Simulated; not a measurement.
# Rb2TeV6, r2SCANh: a self-consistent calculation at fixed positions

Program: an electronic-structure code (development build), plane waves with its own PAW datasets. The cell is a known structure type with other elements put in, at an estimated volume. It was generated, and needn't be a real material.

## Input

Lengths are in Å, energies in eV and positions fractional. Keys for the starting density, mixing and convergence are left out.

```yaml
crystal:
  lattice:
    - [0.0, 4.651939, 4.651939]
    - [4.651939, 0.0, 4.651939]
    - [4.651939, 4.651939, 0.0]
  atoms:
    - { symbol: Rb, position: [0.25, 0.25, 0.25] }
    - { symbol: Rb, position: [0.75, 0.75, 0.75] }
    - { symbol: Te, position: [0.0, 0.0, 0.0] }
    - { symbol: V, position: [0.76, 0.24, 0.24] }
    - { symbol: V, position: [0.24, 0.76, 0.24] }
    - { symbol: V, position: [0.24, 0.76, 0.76] }
    - { symbol: V, position: [0.76, 0.24, 0.76] }
    - { symbol: V, position: [0.24, 0.24, 0.76] }
    - { symbol: V, position: [0.76, 0.76, 0.24] }
kpoints:
  mp_grid: { grid: [2, 2, 2], shift: [0, 0, 0] }
magnetization:
  spin_polarized: false
scf:
  occupations: { method: gaussian, width: 0.0366 }
hamiltonian:
  pseudopotentials: { kind: paw }
  xc: r2scanh
basis:
  ecutwfc: 500
```

## Result

The hybrid ran on the mesh above. Its free energy and density were then corrected to a 4×4×4 mesh, by adding the change that an r2SCAN run showed between the two meshes.

- Free energy: -31023.4914 eV per cell, -3447.0546 eV per atom (its zero depends on the PAW datasets)
- Valence electrons: 112
- k-points at the start of the run: 3
- Spin: not polarised

Electrons near each atom are the smooth valence density's integral over a sphere (radii in Å: Rb 1.40, Te 1.40, V 1.40). The spheres may overlap, only waves up to 11 Å⁻¹ are summed, and the values aren't ionic charges.

| Atom | Electrons |
|---|---|
| Rb 1 | 7.60 |
| Rb 2 | 7.60 |
| Te 3 | 15.63 |
| V 4 | 12.11 |
| V 5 | 12.11 |
| V 6 | 12.11 |
| V 7 | 12.11 |
| V 8 | 12.11 |
| V 9 | 12.11 |

Long-wave Fourier components of the smooth valence density, as its integral over the cell times exp(-iG·r), in electrons:

| h k l | d, Å | Re | Im |
|---|---|---|---|
| 0 0 1 | 5.372 | 17.6 | 0.00 |
| 0 1 0 | 5.372 | 17.6 | 0.00 |
| 1 0 0 | 5.372 | 17.6 | 0.00 |
| 1 1 1 | 5.372 | 17.6 | 0.00 |
| 0 1 1 | 4.652 | 21.3 | 0.00 |
| 1 0 1 | 4.652 | 21.3 | 0.00 |
| 1 1 0 | 4.652 | 21.3 | 0.00 |
| 0 1 -1 | 3.289 | 2.09 | 0.00 |
| 1 0 -1 | 3.289 | 2.09 | 0.00 |
| 1 1 2 | 3.289 | 2.09 | 0.00 |
| 1 2 1 | 3.289 | 2.09 | 0.00 |
| 1 -1 0 | 3.289 | 2.09 | 0.00 |
| 2 1 1 | 3.289 | 2.09 | 0.00 |
| 1 1 -1 | 2.805 | 7.61 | 0.00 |

This state isn't known to be the ground state.
